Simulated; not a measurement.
# P2Cs2Mn2, r2SCAN +U: a self-consistent calculation at fixed positions

Program: an electronic-structure code (development build), plane waves with its own PAW datasets. The cell is strained, with displaced atoms. It was generated, and needn't be a real material.

## Input

Lengths are in Å, energies in eV and positions fractional. Keys for the starting density, mixing and convergence are left out.

```yaml
crystal:
  lattice:
    - [4.349098, -0.039225, -0.01045]
    - [-0.039225, 4.281406, 0.040384]
    - [-0.021333, 0.082439, 8.736823]
  atoms:
    - { symbol: P, position: [0.982672, 0.516872, 0.148543] }
    - { symbol: P, position: [0.500634, 0.009399, 0.857668] }
    - { symbol: Cs, position: [0.988008, 0.494967, 0.661167] }
    - { symbol: Cs, position: [0.500477, 0.992042, 0.344933] }
    - { symbol: Mn, position: [0.978076, 0.002192, 0.012727] }
    - { symbol: Mn, position: [0.522811, 0.512339, 0.983593] }
kpoints:
  mp_grid: { grid: [4, 4, 2], shift: [0.0, 0.5, 0.5] }
magnetization:
  spin_polarized: false
scf:
  occupations: { method: fermi_dirac }
  lower_state_search: "off"
hamiltonian:
  pseudopotentials: { kind: paw }
  xc: r2scan
  hubbard:
    projectors: all-electron-ortho-atomic
    sites: [{ species: Mn, l: d, u: 5.35, j: 0.46 }]
basis:
  ecutwfc: 500
```

## Result

- Free energy: -20690.2454 eV per cell, -3448.3742 eV per atom (its zero depends on the PAW datasets)
- Energy extrapolated to zero smearing: -20690.2150 eV per cell
- Valence electrons: 58
- k-points at the start of the run: 16
- Spin: not polarised

Electrons near each atom are the smooth valence density's integral over a sphere (radii in Å: P 1.39, Cs 1.40, Mn 1.40). The spheres may overlap, only waves up to 11 Å⁻¹ are summed, and the values aren't ionic charges.

| Atom | Electrons |
|---|---|
| P 1 | 4.55 |
| P 2 | 4.60 |
| Cs 3 | 6.71 |
| Cs 4 | 6.71 |
| Mn 5 | 14.32 |
| Mn 6 | 14.34 |

Eigenvalues of the Hubbard occupation matrices (for one spin):

- Mn 5 3d: 0.07 0.09 0.86 0.90 0.96
- Mn 6 3d: 0.07 0.10 0.85 0.90 0.96

Long-wave Fourier components of the smooth valence density, as the integral over the cell of the density times exp(-iG·r), in electrons:

| h k l | d, Å | Re | Im |
|---|---|---|---|
| 0 0 1 | 8.736 | 25.6 | 0.38 |
| 0 0 2 | 4.368 | 18.3 | 0.79 |
| 1 0 0 | 4.348 | -0.02 | 4.32 |
| 0 1 0 | 4.280 | 0.04 | 1.04 |
| 1 0 -1 | 3.900 | 0.16 | 2.60 |
| 1 0 1 | 3.886 | 0.01 | 4.28 |
| 0 1 1 | 3.873 | 0.59 | -4.31 |
| 0 1 -1 | 3.816 | -0.55 | 5.78 |
| 1 0 -2 | 3.089 | -0.58 | 16.0 |
| 0 1 2 | 3.086 | 0.37 | 6.23 |
| 1 -1 0 | 3.079 | 10.9 | 0.41 |
| 1 0 2 | 3.075 | 0.06 | -10.2 |
| 0 1 -2 | 3.029 | 0.58 | -4.68 |
| 1 1 0 | 3.023 | 10.8 | -1.34 |

This state isn't known to be the ground state. Spin polarisation was switched off, and a magnetic state may lie much lower.
